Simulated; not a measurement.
# S, B3LYP5: a self-consistent calculation at fixed positions

Program: an electronic-structure code (development build), plane waves with its own PAW datasets. The system is an isolated atom, molecule or cluster in a periodic box.

## Input

Lengths are in Å, energies in eV and positions fractional. Keys for the starting density, mixing and convergence are left out.

```yaml
crystal:
  lattice:
    - [10.401919, 0.0, 0.0]
    - [0.0, 10.321321, 0.0]
    - [0.0, 0.0, 10.658641]
  atoms:
    - { symbol: S, position: [0.5, 0.5, 0.5], spin: 2.0 }
kpoints:
  mp_grid: { grid: [1, 1, 1], shift: [0, 0, 0] }
magnetization:
  spin_polarized: true
scf:
  occupations: { method: fermi_dirac }
hamiltonian:
  pseudopotentials: { kind: paw }
  xc: b3lyp5
basis:
  ecutwfc: 420
```

## Result

- Free energy: -902.5870 eV per cell, -902.5870 eV per atom (its zero depends on the PAW datasets)
- Energy extrapolated to zero smearing: -902.5870 eV per cell
- Valence electrons: 6
- k-points at the start of the run: 1
- Spin: collinear
- Total spin moment of the cell: about 2.0 μB

Electrons near each atom are the smooth valence density's integral over a sphere (radii in Å: S 1.32). The spheres may overlap, only waves up to 11 Å⁻¹ are summed, and the values aren't ionic charges. The spin moments are the program's own, from other spheres that don't overlap.

| Atom | Electrons | Spin moment, μB |
|---|---|---|
| S 1 | 4.70 | 2.00 |

Long-wave Fourier components of the smooth valence density, as its integral over the cell times exp(-iG·r), in electrons:

| h k l | d, Å | Re | Im |
|---|---|---|---|
| 0 0 1 | 10.659 | -5.57 | 0.00 |
| 1 0 0 | 10.402 | -5.54 | 0.00 |
| 0 1 0 | 10.321 | -5.58 | 0.00 |
| 1 0 1 | 7.444 | 5.23 | 0.00 |
| 1 0 -1 | 7.444 | 5.05 | 0.00 |
| 0 1 1 | 7.415 | 5.18 | 0.00 |
| 0 1 -1 | 7.415 | 5.18 | 0.00 |
| 1 1 0 | 7.327 | 5.16 | 0.00 |
| 1 -1 0 | 7.327 | 5.16 | 0.00 |
| 1 1 1 | 6.038 | -4.87 | 0.00 |
| 1 1 -1 | 6.038 | -4.71 | 0.00 |
| 1 -1 1 | 6.038 | -4.87 | 0.00 |
| 1 -1 -1 | 6.038 | -4.71 | 0.00 |
| 0 0 2 | 5.329 | 4.47 | 0.00 |

This state isn't known to be the ground state.
